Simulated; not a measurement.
# B2O2Be2, PBE: a self-consistent calculation at fixed positions

Program: an electronic-structure code (development build), plane waves with its own PAW datasets. The cell is a known structure type with other elements put in, then strained and with its atoms displaced. It was generated, and needn't be a real material.

## Input

Lengths are in Å, energies in eV and positions fractional. Keys for the starting density, mixing and convergence are left out.

```yaml
crystal:
  lattice:
    - [2.657696, 0.053247, -0.006052]
    - [0.053247, 2.611088, 0.041826]
    - [-0.01357, 0.093786, 5.725855]
  atoms:
    - { symbol: B, position: [0.954689, 0.552043, 0.152837] }
    - { symbol: B, position: [0.567942, 0.04244, 0.866754] }
    - { symbol: O, position: [0.069456, 7.1e-05, 0.007253] }
    - { symbol: O, position: [0.564575, 0.613123, 0.993288] }
    - { symbol: Be, position: [0.002246, 0.563733, 0.701327] }
    - { symbol: Be, position: [0.476093, 0.026132, 0.335814] }
kpoints:
  mp_grid: { grid: [7, 7, 3], shift: [0.0, 0.0, 0.5] }
magnetization:
  spin_polarized: false
scf:
  occupations: { method: fermi_dirac, width: 0.053 }
  lower_state_search: "off"
hamiltonian:
  pseudopotentials: { kind: paw }
  xc: pbe
basis:
  ecutwfc: 420
```

## Result

- Free energy: -1616.2928 eV per cell, -269.3821 eV per atom (its zero depends on the PAW datasets)
- Energy extrapolated to zero smearing: -1616.2837 eV per cell
- Valence electrons: 22
- k-points at the start of the run: 74
- Spin: not polarised

Electrons near each atom are the smooth valence density's integral over a sphere (radii in Å: B 1.15, O 0.95, Be 1.31). The spheres may overlap, only waves up to 11 Å⁻¹ are summed, and the values aren't ionic charges.

| Atom | Electrons |
|---|---|
| B 1 | 4.70 |
| B 2 | 5.22 |
| O 3 | 6.34 |
| O 4 | 6.52 |
| Be 5 | 2.21 |
| Be 6 | 2.03 |

Long-wave Fourier components of the smooth valence density, as its integral over the cell times exp(-iG·r), in electrons:

| h k l | d, Å | Re | Im |
|---|---|---|---|
| 0 0 1 | 5.724 | 12.6 | -0.08 |
| 0 0 2 | 2.862 | 7.10 | 0.22 |
| 1 0 0 | 2.656 | -0.04 | 0.71 |
| 0 1 0 | 2.608 | 1.01 | 2.72 |
| 1 0 -1 | 2.414 | 0.16 | 1.61 |
| 1 0 1 | 2.404 | -0.37 | -0.94 |
| 0 1 1 | 2.403 | 1.17 | 3.23 |
| 0 1 -1 | 2.345 | 0.71 | 1.61 |
| 0 1 2 | 1.960 | 0.83 | 2.36 |
| 1 0 -2 | 1.952 | 0.18 | 1.08 |
| 1 0 2 | 1.941 | -0.45 | -1.51 |
| 0 0 3 | 1.908 | 5.35 | 0.14 |
| 1 1 0 | 1.900 | 3.18 | -3.54 |
| 0 1 -2 | 1.897 | 0.68 | 1.65 |

This state isn't known to be the ground state.
